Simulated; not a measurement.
# Be8Co2, PBE: a self-consistent calculation at fixed positions

Program: an electronic-structure code (development build), plane waves with its own PAW datasets. The cell is a known structure type with other elements put in, at an estimated volume. It was generated, and needn't be a real material.

## Input

Lengths are in Å, energies in eV and positions fractional. Keys for the starting density, mixing and convergence are left out.

```yaml
crystal:
  lattice:
    - [3.545347, 0.0, 0.0]
    - [0.0, 3.545347, 0.0]
    - [0.0, 0.0, 7.419026]
  atoms:
    - { symbol: Be, position: [0.0, 0.0, 0.0] }
    - { symbol: Be, position: [0.5, 0.5, 0.0] }
    - { symbol: Be, position: [0.0, 0.5, 0.481] }
    - { symbol: Be, position: [0.5, 0.0, 0.519] }
    - { symbol: Co, position: [0.0, 0.5, 0.169] }
    - { symbol: Co, position: [0.5, 0.0, 0.831] }
    - { symbol: Be, position: [0.0, 0.0, 0.304] }
    - { symbol: Be, position: [0.5, 0.5, 0.304] }
    - { symbol: Be, position: [0.5, 0.5, 0.696] }
    - { symbol: Be, position: [0.0, 0.0, 0.696] }
kpoints:
  mp_grid: { grid: [5, 5, 3], shift: [0.0, 0.0, 0.0] }
magnetization:
  spin_polarized: false
scf:
  occupations: { method: methfessel_paxton, width: 0.2873 }
  lower_state_search: "off"
hamiltonian:
  pseudopotentials: { kind: paw }
  xc: pbe
basis:
  ecutwfc: 420
```

## Result

- Free energy: -10992.1258 eV per cell, -1099.2126 eV per atom (its zero depends on the PAW datasets)
- Energy extrapolated to zero smearing: -10992.1206 eV per cell
- Valence electrons: 50
- k-points at the start of the run: 12
- Spin: not polarised

Electrons near each atom are the smooth valence density's integral over a sphere (radii in Å: Be 1.31, Co 1.39). The spheres may overlap, only waves up to 11 Å⁻¹ are summed, and the values aren't ionic charges.

| Atom | Electrons |
|---|---|
| Be 1 | 2.35 |
| Be 2 | 2.35 |
| Be 3 | 2.17 |
| Be 4 | 2.17 |
| Co 5 | 17.45 |
| Co 6 | 17.45 |
| Be 7 | 2.49 |
| Be 8 | 2.49 |
| Be 9 | 2.49 |
| Be 10 | 2.49 |

Long-wave Fourier components of the smooth valence density, as its integral over the cell times exp(-iG·r), in electrons:

| h k l | d, Å | Re | Im |
|---|---|---|---|
| 0 0 1 | 7.419 | 13.6 | 0.00 |
| 0 0 2 | 3.709 | -14.0 | 0.00 |
| 0 1 1 | 3.199 | 0.00 | 23.0 |
| 0 1 -1 | 3.199 | 0.00 | -23.0 |
| 1 0 1 | 3.199 | 0.00 | -23.0 |
| 1 0 -1 | 3.199 | 0.00 | 23.0 |
| 0 1 2 | 2.563 | 0.00 | 19.2 |
| 0 1 -2 | 2.563 | 0.00 | -19.2 |
| 1 0 2 | 2.563 | 0.00 | -19.2 |
| 1 0 -2 | 2.563 | 0.00 | 19.2 |
| 1 1 0 | 2.507 | -21.4 | 0.00 |
| 1 -1 0 | 2.507 | -21.4 | 0.00 |
| 0 0 3 | 2.473 | -21.6 | 0.00 |
| 1 1 1 | 2.375 | -9.95 | 0.00 |

This state isn't known to be the ground state.
